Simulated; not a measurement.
# Cd2C2O6, PBE: a self-consistent calculation at fixed positions

Program: an electronic-structure code (development build), plane waves with its own PAW datasets. The cell is strained, with displaced atoms. It was generated, and needn't be a real material.

## Input

Lengths are in Å, energies in eV and positions fractional. Keys for the starting density, mixing and convergence are left out.

```yaml
crystal:
  lattice:
    - [2.442467, 4.19941, -0.043849]
    - [-2.495635, 4.230107, 0.032741]
    - [-0.066824, -2.816915, 5.504899]
  atoms:
    - { symbol: Cd, position: [0.994136, 0.992407, 0.989205] }
    - { symbol: Cd, position: [0.477603, 0.51644, 0.496636] }
    - { symbol: C, position: [0.270375, 0.257616, 0.778419] }
    - { symbol: C, position: [0.765493, 0.725326, 0.249078] }
    - { symbol: O, position: [0.521293, 0.986421, 0.762654] }
    - { symbol: O, position: [0.2423, 0.519697, 0.758343] }
    - { symbol: O, position: [0.001917, 0.264824, 0.751586] }
    - { symbol: O, position: [0.510925, 0.03556, 0.258229] }
    - { symbol: O, position: [0.755502, 0.482958, 0.240202] }
    - { symbol: O, position: [0.00654, 0.76207, 0.248036] }
kpoints:
  mp_grid: { grid: [5, 4, 4], shift: [0.0, 0.5, 0.0] }
magnetization:
  spin_polarized: false
scf:
  occupations: { method: fermi_dirac }
  lower_state_search: "off"
hamiltonian:
  pseudopotentials: { kind: paw }
  xc: pbe
basis:
  ecutwfc: 420
```

## Result

- Free energy: -20412.5866 eV per cell, -2041.2587 eV per atom (its zero depends on the PAW datasets)
- Energy extrapolated to zero smearing: -20412.5866 eV per cell
- Valence electrons: 84
- k-points at the start of the run: 40
- Spin: not polarised

Electrons near each atom are the smooth valence density's integral over a sphere (radii in Å: Cd 1.40, C 1.06, O 0.95). The spheres may overlap, only waves up to 11 Å⁻¹ are summed, and the values aren't ionic charges.

| Atom | Electrons |
|---|---|
| Cd 1 | 18.69 |
| Cd 2 | 18.64 |
| C 3 | 6.21 |
| C 4 | 6.01 |
| O 5 | 5.96 |
| O 6 | 5.99 |
| O 7 | 6.04 |
| O 8 | 5.79 |
| O 9 | 6.08 |
| O 10 | 6.00 |

Long-wave Fourier components of the smooth valence density, as its integral over the cell times exp(-iG·r), in electrons:

| h k l | d, Å | Re | Im |
|---|---|---|---|
| 0 0 1 | 5.499 | 1.46 | 0.75 |
| 0 1 0 | 4.171 | -0.55 | 1.73 |
| 1 1 -1 | 4.086 | -1.23 | 1.20 |
| 1 0 0 | 4.076 | 0.53 | -0.89 |
| 1 0 -1 | 3.812 | 16.0 | 1.41 |
| 0 1 -1 | 3.762 | 17.7 | -1.95 |
| 1 1 0 | 3.749 | 16.4 | 3.83 |
| 0 1 1 | 3.009 | 36.8 | -0.27 |
| 1 1 -2 | 2.952 | 39.3 | -0.64 |
| 1 0 1 | 2.915 | 38.2 | 2.94 |
| 0 0 2 | 2.750 | -3.59 | 3.89 |
| 1 0 -2 | 2.639 | -1.86 | -1.96 |
| 1 1 1 | 2.594 | 0.07 | 0.11 |
| 0 1 -2 | 2.582 | -0.07 | 0.01 |

This state isn't known to be the ground state.
